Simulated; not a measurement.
# La2C4Sn, PBE: a self-consistent calculation at fixed positions

Program: an electronic-structure code (development build), plane waves with its own PAW datasets. The cell is a crystal's, with a point defect. It was generated, and needn't be a real material.

## Input

Lengths are in Å, energies in eV and positions fractional. Keys for the starting density, mixing and convergence are left out.

```yaml
crystal:
  lattice:
    - [-2.275611, 2.333468, 3.762472]
    - [4.417671, 0.024778, -0.094776]
    - [2.325168, 6.586687, -3.485156]
  atoms:
    - { symbol: La, position: [0.996709, 0.997901, 0.003573] }
    - { symbol: La, position: [0.495736, 0.996844, 0.500928] }
    - { symbol: C, position: [0.103932, 0.397733, 0.300255] }
    - { symbol: C, position: [0.616616, 0.400967, 0.796183] }
    - { symbol: C, position: [0.396482, 0.607578, 0.20164] }
    - { symbol: C, position: [0.905843, 0.600361, 0.705794] }
    - { symbol: Sn, position: [0.354188, 0.706583, 0.875788] }
kpoints:
  mp_grid: { grid: [4, 5, 3], shift: [0.5, 0.5, 0.5] }
magnetization:
  spin_polarized: false
scf:
  occupations: { method: gaussian, width: 0.2125 }
  lower_state_search: "off"
hamiltonian:
  pseudopotentials: { kind: paw }
  xc: pbe
basis:
  ecutwfc: 420
```

## Result

- Free energy: -19523.0213 eV per cell, -2789.0030 eV per atom (its zero depends on the PAW datasets)
- Energy extrapolated to zero smearing: -19522.9902 eV per cell
- Valence electrons: 52
- k-points at the start of the run: 30
- Spin: not polarised

Electrons near each atom are the smooth valence density's integral over a sphere (radii in Å: La 1.40, C 1.06, Sn 1.40). The spheres may overlap, only waves up to 11 Å⁻¹ are summed, and the values aren't ionic charges.

| Atom | Electrons |
|---|---|
| La 1 | 8.34 |
| La 2 | 8.14 |
| C 3 | 3.77 |
| C 4 | 3.90 |
| C 5 | 3.82 |
| C 6 | 3.90 |
| Sn 7 | 12.66 |

Long-wave Fourier components of the smooth valence density, as its integral over the cell times exp(-iG·r), in electrons:

| h k l | d, Å | Re | Im |
|---|---|---|---|
| 0 0 1 | 7.391 | 8.97 | 8.78 |
| 1 0 0 | 4.377 | -6.00 | -8.35 |
| 1 0 1 | 3.910 | 3.26 | -9.32 |
| 1 -1 0 | 3.864 | -6.34 | 8.02 |
| 1 -1 -1 | 3.849 | 2.92 | 10.2 |
| 0 1 1 | 3.825 | -8.44 | 4.71 |
| 0 1 0 | 3.703 | -0.77 | 9.47 |
| 0 0 2 | 3.696 | 1.55 | 9.36 |
| 1 0 -1 | 3.638 | 4.72 | -0.99 |
| 0 1 2 | 3.156 | 10.4 | -2.62 |
| 1 -1 1 | 3.115 | 9.94 | 0.87 |
| 1 -1 -2 | 3.092 | 7.03 | 5.28 |
| 0 1 -1 | 2.960 | 3.92 | 7.23 |
| 1 0 2 | 2.946 | 6.21 | -5.08 |

This state isn't known to be the ground state.
